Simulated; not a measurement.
# Mn2O2Br2, a composed functional: a self-consistent calculation at fixed positions

Program: an electronic-structure code (development build), plane waves with its own PAW datasets. The cell is a known structure type with other elements put in, then strained and with its atoms displaced. It was generated, and needn't be a real material.

## Input

Lengths are in Å, energies in eV and positions fractional. Keys for the starting density, mixing and convergence are left out.

```yaml
crystal:
  lattice:
    - [3.494666, 0.01843, 0.032818]
    - [0.01843, 3.485302, 0.01335]
    - [0.067033, 0.027268, 7.208159]
  atoms:
    - { symbol: Mn, position: [0.952314, 0.546244, 0.154539] }
    - { symbol: Mn, position: [0.47951, 0.025195, 0.869308] }
    - { symbol: O, position: [0.023533, 0.039558, 0.997128] }
    - { symbol: O, position: [0.432644, 0.523968, 0.020612] }
    - { symbol: Br, position: [0.960034, 0.493952, 0.667458] }
    - { symbol: Br, position: [0.492857, 0.012104, 0.336698] }
kpoints:
  mp_grid: { grid: [5, 5, 3], shift: [0.5, 0.0, 0.0] }
magnetization:
  spin_polarized: false
scf:
  occupations: { method: fermi_dirac, width: 0.048 }
  lower_state_search: "off"
hamiltonian:
  pseudopotentials: { kind: paw }
  xc: { exchange: b88, correlation: vwn5 }
basis:
  ecutwfc: 420
```

## Result

- Free energy: -14684.5063 eV per cell, -2447.4177 eV per atom (its zero depends on the PAW datasets)
- Energy extrapolated to zero smearing: -14684.4606 eV per cell
- Valence electrons: 56
- k-points at the start of the run: 38
- Spin: not polarised

Electrons near each atom are the smooth valence density's integral over a sphere (radii in Å: Mn 1.40, O 0.95, Br 1.40). The spheres may overlap, only waves up to 11 Å⁻¹ are summed, and the values aren't ionic charges.

| Atom | Electrons |
|---|---|
| Mn 1 | 14.61 |
| Mn 2 | 14.74 |
| O 3 | 5.70 |
| O 4 | 5.68 |
| Br 5 | 6.11 |
| Br 6 | 6.14 |

Long-wave Fourier components of the smooth valence density, as its integral over the cell times exp(-iG·r), in electrons:

| h k l | d, Å | Re | Im |
|---|---|---|---|
| 0 0 1 | 7.207 | 22.5 | -1.84 |
| 0 0 2 | 3.603 | 1.09 | -0.27 |
| 1 0 0 | 3.494 | -0.12 | -0.03 |
| 0 1 0 | 3.485 | 0.22 | 0.58 |
| 1 0 1 | 3.167 | 1.64 | -12.1 |
| 0 1 1 | 3.147 | 5.04 | 11.6 |
| 0 1 -1 | 3.128 | -2.48 | -11.0 |
| 1 0 -1 | 3.121 | -3.50 | 8.09 |
| 1 0 2 | 2.532 | 1.64 | -22.9 |
| 0 1 2 | 2.515 | 6.84 | 20.6 |
| 0 1 -2 | 2.496 | -1.44 | -22.7 |
| 1 0 -2 | 2.486 | -5.95 | 16.2 |
| 1 1 0 | 2.481 | -14.7 | -0.73 |
| 1 -1 0 | 2.455 | -12.8 | -5.81 |

This state isn't known to be the ground state.
